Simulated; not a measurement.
# W4Te8, PBE: a self-consistent calculation at fixed positions

Program: an electronic-structure code (development build), plane waves with its own PAW datasets. The cell is a slab in vacuum. It was generated, and needn't be a real material.

## Input

Lengths are in Å, energies in eV and positions fractional. Keys for the starting density, mixing and convergence are left out.

```yaml
crystal:
  lattice:
    - [6.139115, 0.0, 0.0]
    - [0.001049, -13.751393, 0.0]
    - [0.0, 0.0, 10.990053]
  atoms:
    - { symbol: W, position: [0.530729, 0.979392, 0.222502] }
    - { symbol: W, position: [0.447933, 0.481205, 0.084792] }
    - { symbol: W, position: [0.886925, 0.006105, 0.076265] }
    - { symbol: W, position: [0.094905, 0.513296, 0.231269] }
    - { symbol: Te, position: [0.27179, 0.071092, 0.097656] }
    - { symbol: Te, position: [0.678529, 0.595469, 0.243547] }
    - { symbol: Te, position: [0.370775, 0.352832, 0.250806] }
    - { symbol: Te, position: [0.648894, 0.830219, 0.068076] }
    - { symbol: Te, position: [0.88611, 0.381035, 0.085655] }
    - { symbol: Te, position: [0.195522, 0.877895, 0.209352] }
    - { symbol: Te, position: [0.790615, 0.144922, 0.234965] }
    - { symbol: Te, position: [0.192795, 0.629662, 0.07732] }
kpoints:
  mp_grid: { grid: [3, 2, 1], shift: [0.5, 0.0, 0.0] }
magnetization:
  spin_polarized: false
scf:
  occupations: { method: fermi_dirac }
  lower_state_search: "off"
hamiltonian:
  pseudopotentials: { kind: paw }
  xc: pbe
basis:
  ecutwfc: 420
```

## Result

- Free energy: -97366.5282 eV per cell, -8113.8774 eV per atom (its zero depends on the PAW datasets)
- Energy extrapolated to zero smearing: -97366.2965 eV per cell
- Valence electrons: 184
- k-points at the start of the run: 4
- Spin: not polarised

Electrons near each atom are the smooth valence density's integral over a sphere (radii in Å: W 1.40, Te 1.40). The spheres may overlap, only waves up to 11 Å⁻¹ are summed, and the values aren't ionic charges.

| Atom | Electrons |
|---|---|
| W 1 | 12.57 |
| W 2 | 12.36 |
| W 3 | 12.34 |
| W 4 | 12.44 |
| Te 5 | 14.36 |
| Te 6 | 14.10 |
| Te 7 | 14.14 |
| Te 8 | 14.06 |
| Te 9 | 14.04 |
| Te 10 | 14.18 |
| Te 11 | 14.11 |
| Te 12 | 14.35 |

Long-wave Fourier components of the smooth valence density, as its integral over the cell times exp(-iG·r), in electrons:

| h k l | d, Å | Re | Im |
|---|---|---|---|
| 0 1 0 | 13.751 | -2.01 | 3.25 |
| 0 0 1 | 10.990 | 85.7 | -130 |
| 0 1 1 | 8.585 | 1.36 | 10.2 |
| 0 1 -1 | 8.585 | 5.20 | 5.83 |
| 0 2 0 | 6.876 | 47.3 | 4.86 |
| 1 0 0 | 6.139 | -6.18 | -4.05 |
| 0 2 1 | 5.829 | 25.4 | -28.8 |
| 0 2 -1 | 5.829 | 22.0 | 38.7 |
| 1 1 0 | 5.606 | 2.76 | 4.80 |
| 1 -1 0 | 5.606 | -6.06 | 14.5 |
| 0 0 2 | 5.495 | -34.2 | -81.4 |
| 1 0 1 | 5.360 | -0.98 | 4.38 |
| 1 0 -1 | 5.360 | 6.95 | -10.3 |
| 0 1 2 | 5.103 | 8.23 | 3.09 |

This state isn't known to be the ground state.
